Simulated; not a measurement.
# B6Ni3Er2, PBE: a self-consistent calculation at fixed positions

Program: an electronic-structure code (development build), plane waves with its own PAW datasets. The cell is a known structure type with other elements put in, then strained and with its atoms displaced. It was generated, and needn't be a real material.

## Input

Lengths are in Å, energies in eV and positions fractional. Keys for the starting density, mixing and convergence are left out.

```yaml
crystal:
  lattice:
    - [3.703457, 4.276239, 0.036292]
    - [3.546124, -4.137056, -0.042967]
    - [0.003008, -0.031603, -3.396852]
  atoms:
    - { symbol: B, position: [0.388403, 0.07802, 0.497512] }
    - { symbol: B, position: [0.608713, 0.924051, 0.497441] }
    - { symbol: B, position: [0.073578, 0.3992, 0.498906] }
    - { symbol: B, position: [0.920704, 0.610108, 0.499077] }
    - { symbol: Ni, position: [6.0e-05, 0.999642, 0.500074] }
    - { symbol: B, position: [0.378785, 0.373437, 0.495068] }
    - { symbol: B, position: [0.627464, 0.623653, 0.505528] }
    - { symbol: Ni, position: [0.216405, 0.220308, 0.993602] }
    - { symbol: Ni, position: [0.774479, 0.776422, 0.996256] }
    - { symbol: Er, position: [0.27925, 0.731207, 0.007855] }
    - { symbol: Er, position: [0.715251, 0.276019, 0.999034] }
kpoints:
  mp_grid: { grid: [3, 4, 5], shift: [0.0, 0.5, 0.0] }
magnetization:
  spin_polarized: false
scf:
  occupations: { method: fermi_dirac }
  lower_state_search: "off"
hamiltonian:
  pseudopotentials: { kind: paw }
  xc: pbe
basis:
  ecutwfc: 420
```

## Result

- Free energy: -42630.9139 eV per cell, -3875.5376 eV per atom (its zero depends on the PAW datasets)
- Energy extrapolated to zero smearing: -42630.3997 eV per cell
- Valence electrons: 116
- k-points at the start of the run: 30
- Spin: not polarised

Electrons near each atom are the smooth valence density's integral over a sphere (radii in Å: B 1.15, Ni 1.38, Er 1.40). The spheres may overlap, only waves up to 11 Å⁻¹ are summed, and the values aren't ionic charges.

| Atom | Electrons |
|---|---|
| B 1 | 3.53 |
| B 2 | 3.48 |
| B 3 | 3.43 |
| B 4 | 3.54 |
| Ni 5 | 18.34 |
| B 6 | 3.51 |
| B 7 | 3.58 |
| Ni 8 | 18.54 |
| Ni 9 | 18.59 |
| Er 10 | 20.35 |
| Er 11 | 20.35 |

Long-wave Fourier components of the smooth valence density, as its integral over the cell times exp(-iG·r), in electrons:

| h k l | d, Å | Re | Im |
|---|---|---|---|
| 1 0 0 | 5.595 | 11.9 | 0.15 |
| 0 1 0 | 5.389 | 13.9 | 0.27 |
| 1 -1 0 | 4.204 | 14.3 | -1.03 |
| 1 1 0 | 3.623 | 12.5 | -1.20 |
| 0 0 1 | 3.396 | 35.6 | 0.17 |
| 1 0 -1 | 2.917 | -11.9 | -0.30 |
| 0 1 1 | 2.891 | -10.0 | 0.26 |
| 1 0 1 | 2.890 | -13.2 | 0.30 |
| 0 1 -1 | 2.856 | -11.9 | -0.13 |
| 2 0 0 | 2.797 | -34.8 | -2.23 |
| 0 2 0 | 2.694 | -35.0 | 0.66 |
| 1 -1 -1 | 2.667 | -13.0 | -1.76 |
| 2 -1 0 | 2.648 | 28.9 | 1.05 |
| 1 -1 1 | 2.618 | -12.3 | 1.05 |

This state isn't known to be the ground state.
